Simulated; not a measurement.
# Ag4Er2In2, r2SCAN: a self-consistent calculation at fixed positions

Program: an electronic-structure code (development build), plane waves with its own PAW datasets. The cell is strained, with displaced atoms. It was generated, and needn't be a real material.

## Input

Lengths are in Å, energies in eV and positions fractional. Keys for the starting density, mixing and convergence are left out.

```yaml
crystal:
  lattice:
    - [-3.473889, 0.022872, 3.542346]
    - [3.458628, -0.001981, 3.527084]
    - [-0.024853, 7.013271, 0.02089]
  atoms:
    - { symbol: Ag, position: [0.921413, 0.467866, 0.241074] }
    - { symbol: Ag, position: [0.503996, 0.044232, 0.780843] }
    - { symbol: Ag, position: [0.973285, 0.504811, 0.706803] }
    - { symbol: Ag, position: [0.526494, 0.979334, 0.262687] }
    - { symbol: Er, position: [0.093785, 0.979543, 0.029248] }
    - { symbol: Er, position: [0.496242, 0.463313, 0.480304] }
    - { symbol: In, position: [0.038298, 0.055052, 0.481482] }
    - { symbol: In, position: [0.475369, 0.482426, 0.022905] }
kpoints:
  mp_grid: { grid: [4, 4, 3], shift: [0.5, 0.0, 0.0] }
magnetization:
  spin_polarized: false
scf:
  occupations: { method: fermi_dirac }
  lower_state_search: standard
hamiltonian:
  pseudopotentials: { kind: paw }
  xc: r2scan
basis:
  ecutwfc: 500
```

## Result

- Free energy: -65834.0704 eV per cell, -8229.2588 eV per atom (its zero depends on the PAW datasets)
- Energy extrapolated to zero smearing: -65833.6599 eV per cell
- Valence electrons: 146
- k-points at the start of the run: 24
- Spin: not polarised

Electrons near each atom are the smooth valence density's integral over a sphere (radii in Å: Ag 1.40, Er 1.40, In 1.40). The spheres may overlap, only waves up to 11 Å⁻¹ are summed, and the values aren't ionic charges.

| Atom | Electrons |
|---|---|
| Ag 1 | 18.25 |
| Ag 2 | 18.11 |
| Ag 3 | 18.08 |
| Ag 4 | 18.23 |
| Er 5 | 20.06 |
| Er 6 | 20.08 |
| In 7 | 11.55 |
| In 8 | 11.56 |

Long-wave Fourier components of the smooth valence density, as its integral over the cell times exp(-iG·r), in electrons:

| h k l | d, Å | Re | Im |
|---|---|---|---|
| 0 0 1 | 7.013 | -1.96 | -10.0 |
| 1 0 0 | 4.960 | -5.25 | -1.31 |
| 0 1 0 | 4.939 | -0.65 | -11.6 |
| 1 0 1 | 4.067 | 12.1 | -7.67 |
| 0 1 -1 | 4.040 | 17.8 | 8.10 |
| 0 1 1 | 4.036 | 21.7 | 5.73 |
| 1 0 -1 | 4.032 | 3.00 | -9.43 |
| 1 1 0 | 3.535 | -6.89 | -11.9 |
| 0 0 2 | 3.506 | -5.78 | -3.56 |
| 1 -1 0 | 3.466 | -9.34 | -18.6 |
| 1 1 1 | 3.164 | -9.63 | -11.0 |
| 1 1 -1 | 3.149 | 12.3 | 4.67 |
| 1 -1 1 | 3.116 | 1.52 | -13.2 |
| 1 -1 -1 | 3.099 | -5.78 | -1.77 |

This state isn't known to be the ground state.
